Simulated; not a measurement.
# Fe2Al2, r2SCAN with spin-orbit coupling: a self-consistent calculation at fixed positions

Program: an electronic-structure code (development build), plane waves with its own PAW datasets. The cell is strained, with displaced atoms. It was generated, and needn't be a real material.

## Input

Lengths are in Å, energies in eV and positions fractional. Keys for the starting density, mixing and convergence are left out.

```yaml
crystal:
  lattice:
    - [5.895262, -7.0e-05, -0.001346]
    - [-3.5e-05, 2.948436, -0.000212]
    - [-0.000673, -0.000212, 2.948469]
  atoms:
    - { symbol: Fe, position: [0.256295, 0.459106, 0.526885], spin: 4, spin_axis: [-0.00023, -7.0e-05, 1.0] }
    - { symbol: Fe, position: [0.763393, 0.49961, 0.52929], spin: -4, spin_axis: [-0.00023, -7.0e-05, 1.0] }
    - { symbol: Al, position: [0.0079, 0.964192, 0.945775] }
    - { symbol: Al, position: [0.494786, 0.931349, 0.004448] }
kpoints:
  mp_grid: { grid: [3, 6, 6], shift: [0.5, 0.5, 0.5] }
magnetization:
  noncollinear: true
  spin_orbit: true
scf:
  occupations: { method: gaussian, width: 0.2137 }
hamiltonian:
  pseudopotentials: { kind: paw_fr }
  xc: r2scan
basis:
  ecutwfc: 500
```

## Result

- Free energy: -10050.0408 eV per cell, -2512.5102 eV per atom (its zero depends on the PAW datasets)
- Energy extrapolated to zero smearing: -10050.0045 eV per cell
- Valence electrons: 38
- k-points at the start of the run: 108
- Spin: spinor wavefunctions
- Total spin moment of the cell: about (0.0, 0.0, -0.3) μB

Electrons near each atom are the smooth valence density's integral over a sphere (radii in Å: Fe 1.40, Al 1.40). The spheres may overlap, only waves up to 11 Å⁻¹ are summed, and the values aren't ionic charges. The spin moments are the program's own, under a smooth weight round each atom that overlaps its neighbours', so an atom can show some of a neighbour's spin and they needn't add up to the total.

| Atom | Electrons | Spin moment (x, y, z), μB |
|---|---|---|
| Fe 1 | 15.93 | 0.00, 0.00, 1.87 |
| Fe 2 | 15.82 | 0.00, 0.00, -2.13 |
| Al 3 | 2.60 | 0.00, 0.00, -0.01 |
| Al 4 | 2.51 | 0.00, 0.00, -0.01 |

Long-wave Fourier components of the smooth valence density, as its integral over the cell times exp(-iG·r), in electrons:

| h k l | d, Å | Re | Im |
|---|---|---|---|
| 1 0 0 | 5.895 | 0.65 | -0.24 |
| 0 0 1 | 2.949 | -21.4 | 4.23 |
| 0 1 0 | 2.948 | -21.4 | -2.55 |
| 2 0 0 | 2.948 | -21.5 | 2.80 |
| 1 0 -1 | 2.638 | -0.32 | -0.23 |
| 1 -1 0 | 2.637 | 2.20 | -0.38 |
| 1 1 0 | 2.637 | -3.13 | -0.32 |
| 1 0 1 | 2.637 | -0.62 | 0.28 |
| 2 0 -1 | 2.085 | 17.2 | 0.95 |
| 0 1 -1 | 2.085 | 16.2 | 5.15 |
| 0 1 1 | 2.085 | 16.9 | -0.91 |
| 2 -1 0 | 2.085 | 16.6 | -4.28 |
| 2 1 0 | 2.084 | 16.9 | 0.03 |
| 2 0 1 | 2.084 | 16.4 | -5.16 |

This state isn't known to be the ground state.
